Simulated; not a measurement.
# Sc3PS3Se, LDA: a self-consistent calculation at fixed positions

Program: an electronic-structure code (development build), plane waves with its own PAW datasets. The cell is a crystal's, with a point defect. It was generated, and needn't be a real material.

## Input

Lengths are in Å, energies in eV and positions fractional. Keys for the starting density, mixing and convergence are left out.

```yaml
crystal:
  lattice:
    - [6.101692, 0.021871, 0.012543]
    - [-1.647503, 5.769518, 0.023937]
    - [-1.665281, -2.154399, 5.295968]
  atoms:
    - { symbol: Sc, position: [0.983544, 0.978434, 0.609677] }
    - { symbol: Sc, position: [0.606824, 0.993549, 0.001669] }
    - { symbol: Sc, position: [0.002302, 0.611022, 0.004034] }
    - { symbol: P, position: [0.437031, 0.443413, 0.457517] }
    - { symbol: S, position: [0.431267, 0.439057, 0.068541] }
    - { symbol: S, position: [0.073703, 0.436808, 0.439928] }
    - { symbol: S, position: [0.431118, 0.06501, 0.431512] }
    - { symbol: Se, position: [0.079258, 0.100528, 0.117364] }
kpoints:
  mp_grid: { grid: [4, 4, 4], shift: [0.5, 0.0, 0.0] }
magnetization:
  spin_polarized: false
scf:
  occupations: { method: fermi_dirac, width: 0.0404 }
  lower_state_search: "off"
hamiltonian:
  pseudopotentials: { kind: paw }
  xc: lda
basis:
  ecutwfc: 420
```

## Result

- Free energy: -14985.6633 eV per cell, -1873.2079 eV per atom (its zero depends on the PAW datasets)
- Energy extrapolated to zero smearing: -14985.6323 eV per cell
- Valence electrons: 72
- k-points at the start of the run: 32
- Spin: not polarised

Electrons near each atom are the smooth valence density's integral over a sphere (radii in Å: Sc 1.40, P 1.39, S 1.32, Se 1.40). The spheres may overlap, only waves up to 11 Å⁻¹ are summed, and the values aren't ionic charges.

| Atom | Electrons |
|---|---|
| Sc 1 | 9.28 |
| Sc 2 | 9.33 |
| Sc 3 | 9.31 |
| P 4 | 4.71 |
| S 5 | 5.22 |
| S 6 | 5.36 |
| S 7 | 5.30 |
| Se 8 | 15.37 |

Long-wave Fourier components of the smooth valence density, as its integral over the cell times exp(-iG·r), in electrons:

| h k l | d, Å | Re | Im |
|---|---|---|---|
| 1 0 0 | 5.435 | 15.5 | -7.68 |
| 0 1 0 | 5.362 | 14.5 | -7.51 |
| 0 0 1 | 5.309 | 13.5 | -10.5 |
| 1 -1 0 | 4.823 | 10.9 | 2.10 |
| 1 0 -1 | 4.820 | 10.9 | 2.80 |
| 0 1 -1 | 4.758 | 11.3 | 1.36 |
| 1 1 -1 | 3.595 | 0.74 | -2.24 |
| 1 -1 -1 | 3.575 | -3.78 | 4.99 |
| 1 -1 1 | 3.566 | -1.47 | -1.98 |
| 1 1 0 | 3.257 | -1.30 | 3.30 |
| 1 0 1 | 3.234 | -2.50 | 0.55 |
| 0 1 1 | 3.222 | -3.68 | 0.22 |
| 2 0 -1 | 2.907 | 10.4 | -10.4 |
| 2 -1 0 | 2.900 | 8.83 | -10.1 |

This state isn't known to be the ground state.
